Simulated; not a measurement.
# K2La2O4, r2SCAN: a self-consistent calculation at fixed positions

Program: an electronic-structure code (development build), plane waves with its own PAW datasets. The cell is strained, with displaced atoms. It was generated, and needn't be a real material.

## Input

Lengths are in Å, energies in eV and positions fractional. Keys for the starting density, mixing and convergence are left out.

```yaml
crystal:
  lattice:
    - [5.518166, 3.208484, -0.012552]
    - [-1.84466, 3.217615, 0.008631]
    - [1.821536, 1.075986, 6.281649]
  atoms:
    - { symbol: K, position: [0.998736, 0.012488, 0.00202] }
    - { symbol: K, position: [0.5067, 0.49856, 0.998414] }
    - { symbol: La, position: [0.004043, 0.493658, 0.494524] }
    - { symbol: La, position: [0.510657, 0.021638, 0.495977] }
    - { symbol: O, position: [0.266915, 0.48017, 0.72135] }
    - { symbol: O, position: [0.755747, 0.990465, 0.727593] }
    - { symbol: O, position: [0.235929, 0.003134, 0.281287] }
    - { symbol: O, position: [0.735311, 0.50507, 0.272056] }
kpoints:
  mp_grid: { grid: [3, 5, 3], shift: [0.0, 0.5, 0.5] }
magnetization:
  spin_polarized: false
scf:
  occupations: { method: fermi_dirac }
  lower_state_search: "off"
hamiltonian:
  pseudopotentials: { kind: paw }
  xc: r2scan
basis:
  ecutwfc: 500
```

## Result

- Free energy: -17900.3344 eV per cell, -2237.5418 eV per atom (its zero depends on the PAW datasets)
- Energy extrapolated to zero smearing: -17900.3344 eV per cell
- Valence electrons: 64
- k-points at the start of the run: 23
- Spin: not polarised

Electrons near each atom are the smooth valence density's integral over a sphere (radii in Å: K 1.40, La 1.40, O 0.95). The spheres may overlap, only waves up to 11 Å⁻¹ are summed, and the values aren't ionic charges.

| Atom | Electrons |
|---|---|
| K 1 | 7.90 |
| K 2 | 7.91 |
| La 3 | 8.16 |
| La 4 | 8.19 |
| O 5 | 5.62 |
| O 6 | 5.62 |
| O 7 | 5.63 |
| O 8 | 5.64 |

Long-wave Fourier components of the smooth valence density, as the integral over the cell of the density times exp(-iG·r), in electrons:

| h k l | d, Å | Re | Im |
|---|---|---|---|
| 0 0 1 | 6.286 | -5.19 | -0.47 |
| 1 0 0 | 6.053 | -0.43 | 0.74 |
| 1 0 1 | 5.276 | 0.05 | -0.01 |
| 1 0 -1 | 3.799 | 0.05 | 1.09 |
| 0 1 0 | 3.709 | -0.02 | -1.75 |
| 1 0 2 | 3.241 | 0.52 | 0.14 |
| 0 1 1 | 3.201 | 0.25 | 0.42 |
| 0 1 -1 | 3.188 | -0.42 | 0.35 |
| 1 1 0 | 3.168 | 2.38 | 0.29 |
| 1 -1 0 | 3.156 | 4.59 | 0.08 |
| 2 0 1 | 3.145 | 1.98 | 0.18 |
| 0 0 2 | 3.143 | 1.31 | 0.62 |
| 1 1 1 | 3.045 | 0.01 | -1.80 |
| 2 0 0 | 3.027 | 0.05 | -1.46 |

This state isn't known to be the ground state.
